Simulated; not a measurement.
# Br4, a composed functional: a self-consistent calculation at fixed positions

Program: an electronic-structure code (development build), plane waves with its own PAW datasets. The cell is a known structure type with other elements put in, at an estimated volume. It was generated, and needn't be a real material.

## Input

Lengths are in Å, energies in eV and positions fractional. Keys for the starting density, mixing and convergence are left out.

```yaml
crystal:
  lattice:
    - [3.275144, 2.343107, 0.0]
    - [3.275144, -2.343107, 0.0]
    - [0.0, 0.0, -8.549739]
  atoms:
    - { symbol: Br, position: [0.13, 0.87, 0.9] }
    - { symbol: Br, position: [0.37, 0.63, 0.4] }
    - { symbol: Br, position: [0.87, 0.13, 0.1] }
    - { symbol: Br, position: [0.63, 0.37, 0.6] }
kpoints:
  mp_grid: { grid: [3, 3, 2], shift: [0, 0, 0] }
magnetization:
  spin_polarized: false
scf:
  occupations: { method: fermi_dirac, width: 0.0464 }
hamiltonian:
  pseudopotentials: { kind: paw }
  xc:
    exchange: pbe
    correlation: pbe
    exx: { coeff: 0.373, omega: 0.28 }
basis:
  ecutwfc: 420
```

## Result

The hybrid ran on the mesh above. Its free energy and density were then corrected to a 5×5×2 mesh, by adding the change that a PBE run showed between the two meshes.

- Free energy: -11142.6278 eV per cell, -2785.6569 eV per atom (its zero depends on the PAW datasets)
- Valence electrons: 28
- k-points at the start of the run: 8
- Spin: not polarised

Electrons near each atom are the smooth valence density's integral over a sphere (radii in Å: Br 1.40). The spheres may overlap, only waves up to 11 Å⁻¹ are summed, and the values aren't ionic charges.

| Atom | Electrons |
|---|---|
| Br 1 | 6.26 |
| Br 2 | 6.26 |
| Br 3 | 6.26 |
| Br 4 | 6.26 |

Long-wave Fourier components of the smooth valence density, as its integral over the cell times exp(-iG·r), in electrons:

| h k l | d, Å | Re | Im |
|---|---|---|---|
| 0 0 2 | 4.275 | 5.56 | 0.00 |
| 0 1 1 | 3.481 | 7.71 | 0.00 |
| 0 1 -1 | 3.481 | 7.71 | 0.00 |
| 1 0 1 | 3.481 | 7.71 | 0.00 |
| 1 0 -1 | 3.481 | 7.71 | 0.00 |
| 1 1 0 | 3.275 | 12.5 | 0.00 |
| 0 1 2 | 2.845 | -7.04 | 0.00 |
| 0 1 -2 | 2.845 | 7.04 | 0.00 |
| 1 0 2 | 2.845 | 7.04 | 0.00 |
| 1 0 -2 | 2.845 | -7.04 | 0.00 |
| 1 1 2 | 2.600 | 2.63 | 0.00 |
| 1 1 -2 | 2.600 | 2.63 | 0.00 |
| 1 -1 0 | 2.343 | -0.20 | 0.00 |
| 0 1 3 | 2.282 | -1.64 | 0.00 |

This state isn't known to be the ground state.
